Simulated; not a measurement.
# Ni3YbB2, PBE: a self-consistent calculation at fixed positions

Program: an electronic-structure code (development build), plane waves with its own PAW datasets. The cell is a known structure type with other elements put in, then strained and with its atoms displaced. It was generated, and needn't be a real material.

## Input

Lengths are in Å, energies in eV and positions fractional. Keys for the starting density, mixing and convergence are left out.

```yaml
crystal:
  lattice:
    - [4.816927, -0.021387, 0.026151]
    - [-2.426985, 4.131106, 0.020101]
    - [0.015843, 0.023208, 2.889049]
  atoms:
    - { symbol: Ni, position: [0.512083, 0.9857, 0.464563] }
    - { symbol: Ni, position: [0.488891, 0.496689, 0.484075] }
    - { symbol: Ni, position: [0.995189, 0.495232, 0.514673] }
    - { symbol: Yb, position: [0.992968, 0.001117, 0.979763] }
    - { symbol: B, position: [0.320582, 0.64756, 0.010598] }
    - { symbol: B, position: [0.638741, 0.332575, 0.014485] }
kpoints:
  mp_grid: { grid: [4, 5, 6], shift: [0.5, 0.5, 0.5] }
magnetization:
  spin_polarized: false
scf:
  occupations: { method: fermi_dirac }
  lower_state_search: "off"
hamiltonian:
  pseudopotentials: { kind: paw }
  xc: pbe
basis:
  ecutwfc: 420
```

## Result

- Free energy: -31627.0649 eV per cell, -5271.1775 eV per atom (its zero depends on the PAW datasets)
- Energy extrapolated to zero smearing: -31626.9775 eV per cell
- Valence electrons: 84
- k-points at the start of the run: 60
- Spin: not polarised

Electrons near each atom are the smooth valence density's integral over a sphere (radii in Å: Ni 1.38, Yb 1.40, B 1.15). The spheres may overlap, only waves up to 11 Å⁻¹ are summed, and the values aren't ionic charges.

| Atom | Electrons |
|---|---|
| Ni 1 | 18.73 |
| Ni 2 | 18.91 |
| Ni 3 | 18.69 |
| Yb 4 | 22.54 |
| B 5 | 3.46 |
| B 6 | 3.33 |

Long-wave Fourier components of the smooth valence density, as its integral over the cell times exp(-iG·r), in electrons:

| h k l | d, Å | Re | Im |
|---|---|---|---|
| 1 -1 0 | 4.175 | 2.43 | 4.20 |
| 1 0 0 | 4.142 | 1.78 | 1.13 |
| 0 1 0 | 4.120 | 1.62 | 0.33 |
| 0 0 1 | 2.889 | -21.0 | -1.28 |
| 2 -1 0 | 2.408 | 3.42 | -2.95 |
| 1 -2 0 | 2.395 | 4.10 | 3.17 |
| 1 0 1 | 2.389 | 24.5 | 6.89 |
| 0 1 1 | 2.383 | 25.3 | -1.28 |
| 1 -1 1 | 2.377 | 25.0 | 0.30 |
| 1 1 0 | 2.377 | 3.61 | 1.06 |
| 1 -1 -1 | 2.374 | 24.2 | -3.98 |
| 1 0 -1 | 2.350 | 24.2 | -6.69 |
| 0 1 -1 | 2.347 | 24.5 | 0.10 |
| 2 -2 0 | 2.087 | 43.3 | -1.32 |

This state isn't known to be the ground state.
